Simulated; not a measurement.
# La3NCd, PBE0 with spin-orbit coupling: a self-consistent calculation at fixed positions

Program: an electronic-structure code (development build), plane waves with its own PAW datasets. The cell is a known structure type with other elements put in, at an estimated volume. It was generated, and needn't be a real material.

## Input

Lengths are in Å, energies in eV and positions fractional. Keys for the starting density, mixing and convergence are left out.

```yaml
crystal:
  lattice:
    - [4.938279, 0.0, 0.0]
    - [0.0, 4.938279, 0.0]
    - [0.0, 0.0, 4.938279]
  atoms:
    - { symbol: La, position: [0.5, 0.5, 0.0] }
    - { symbol: La, position: [0.0, 0.5, 0.5] }
    - { symbol: La, position: [0.5, 0.0, 0.5] }
    - { symbol: "N", position: [0.5, 0.5, 0.5] }
    - { symbol: Cd, position: [0.0, 0.0, 0.0] }
kpoints:
  mp_grid: { grid: [2, 2, 2], shift: [0, 0, 0] }
magnetization:
  noncollinear: true
  spin_orbit: true
scf:
  occupations: { method: fermi_dirac }
hamiltonian:
  pseudopotentials: { kind: paw_fr }
  xc: pbe0
basis:
  ecutwfc: 420
```

## Result

The hybrid ran on the mesh above. Its free energy and density were then corrected to a 4×4×4 mesh, by adding the change that a PBE run showed between the two meshes.

- Free energy: -27399.5255 eV per cell, -5479.9051 eV per atom (its zero depends on the PAW datasets)
- Valence electrons: 58
- k-points at the start of the run: 4
- Spin: spinor wavefunctions, with every site's spin moment under 0.01 μB

Electrons near each atom are the smooth valence density's integral over a sphere (radii in Å: La 1.40, N 1.02, Cd 1.40). The spheres may overlap, only waves up to 11 Å⁻¹ are summed, and the values aren't ionic charges.

| Atom | Electrons |
|---|---|
| La 1 | 8.33 |
| La 2 | 8.33 |
| La 3 | 8.33 |
| N 4 | 4.97 |
| Cd 5 | 18.83 |

Long-wave Fourier components of the smooth valence density, as its integral over the cell times exp(-iG·r), in electrons:

| h k l | d, Å | Re | Im |
|---|---|---|---|
| 0 0 1 | 4.938 | 5.36 | 0.00 |
| 0 1 0 | 4.938 | 5.36 | 0.00 |
| 1 0 0 | 4.938 | 5.36 | 0.00 |
| 0 1 1 | 3.492 | 13.7 | 0.00 |
| 0 1 -1 | 3.492 | 13.7 | 0.00 |
| 1 0 1 | 3.492 | 13.7 | 0.00 |
| 1 0 -1 | 3.492 | 13.7 | 0.00 |
| 1 1 0 | 3.492 | 13.7 | 0.00 |
| 1 -1 0 | 3.492 | 13.7 | 0.00 |
| 1 1 1 | 2.851 | 20.4 | 0.00 |
| 1 1 -1 | 2.851 | 20.4 | 0.00 |
| 1 -1 1 | 2.851 | 20.4 | 0.00 |
| 1 -1 -1 | 2.851 | 20.4 | 0.00 |
| 0 0 2 | 2.469 | 22.5 | 0.00 |

This state isn't known to be the ground state.
